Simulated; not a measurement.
# SiMg2, r2SCAN0: a self-consistent calculation at fixed positions

Program: an electronic-structure code (development build), plane waves with its own PAW datasets. The cell matches entry 1010412 of the Crystallography Open Database, at 0.948 times its volume per atom.

## Input

Lengths are in Å, energies in eV and positions fractional. Keys for the starting density, mixing and convergence are left out.

```yaml
crystal:
  lattice:
    - [0.0, 3.138609, 3.138609]
    - [3.138609, 0.0, 3.138609]
    - [3.138609, 3.138609, 0.0]
  atoms:
    - { symbol: Si, position: [0.0, 0.0, 0.0] }
    - { symbol: Mg, position: [0.25, 0.25, 0.25] }
    - { symbol: Mg, position: [0.75, 0.75, 0.75] }
kpoints:
  mp_grid: { grid: [3, 3, 3], shift: [0, 0, 0] }
magnetization:
  spin_polarized: false
scf:
  occupations: { method: fermi_dirac }
hamiltonian:
  pseudopotentials: { kind: paw }
  xc: r2scan0
basis:
  ecutwfc: 500
```

## Result

The hybrid ran on the mesh above. Its free energy and density were then corrected to a 5×5×5 mesh, by adding the change that an r2SCAN run showed between the two meshes.

- Free energy: -4491.8724 eV per cell, -1497.2908 eV per atom (its zero depends on the PAW datasets)
- Valence electrons: 24
- k-points at the start of the run: 4
- Spin: not polarised

Electrons near each atom are the smooth valence density's integral over a sphere (radii in Å: Si 1.40, Mg 1.40). The spheres may overlap, only waves up to 11 Å⁻¹ are summed, and the values aren't ionic charges.

| Atom | Electrons |
|---|---|
| Si 1 | 3.44 |
| Mg 2 | 9.00 |
| Mg 3 | 9.00 |

Long-wave Fourier components of the smooth valence density, as its integral over the cell times exp(-iG·r), in electrons:

| h k l | d, Å | Re | Im |
|---|---|---|---|
| 0 0 1 | 3.624 | 1.82 | 0.00 |
| 0 1 0 | 3.624 | 1.82 | 0.00 |
| 1 0 0 | 3.624 | 1.82 | 0.00 |
| 1 1 1 | 3.624 | 1.82 | 0.00 |
| 0 1 1 | 3.139 | -13.1 | 0.00 |
| 1 0 1 | 3.139 | -13.1 | 0.00 |
| 1 1 0 | 3.139 | -13.1 | 0.00 |
| 0 1 -1 | 2.219 | 12.4 | 0.00 |
| 1 0 -1 | 2.219 | 12.4 | 0.00 |
| 1 1 2 | 2.219 | 12.4 | 0.00 |
| 1 2 1 | 2.219 | 12.4 | 0.00 |
| 1 -1 0 | 2.219 | 12.4 | 0.00 |
| 2 1 1 | 2.219 | 12.4 | 0.00 |
| 0 1 2 | 1.893 | -0.18 | 0.00 |

This state isn't known to be the ground state.
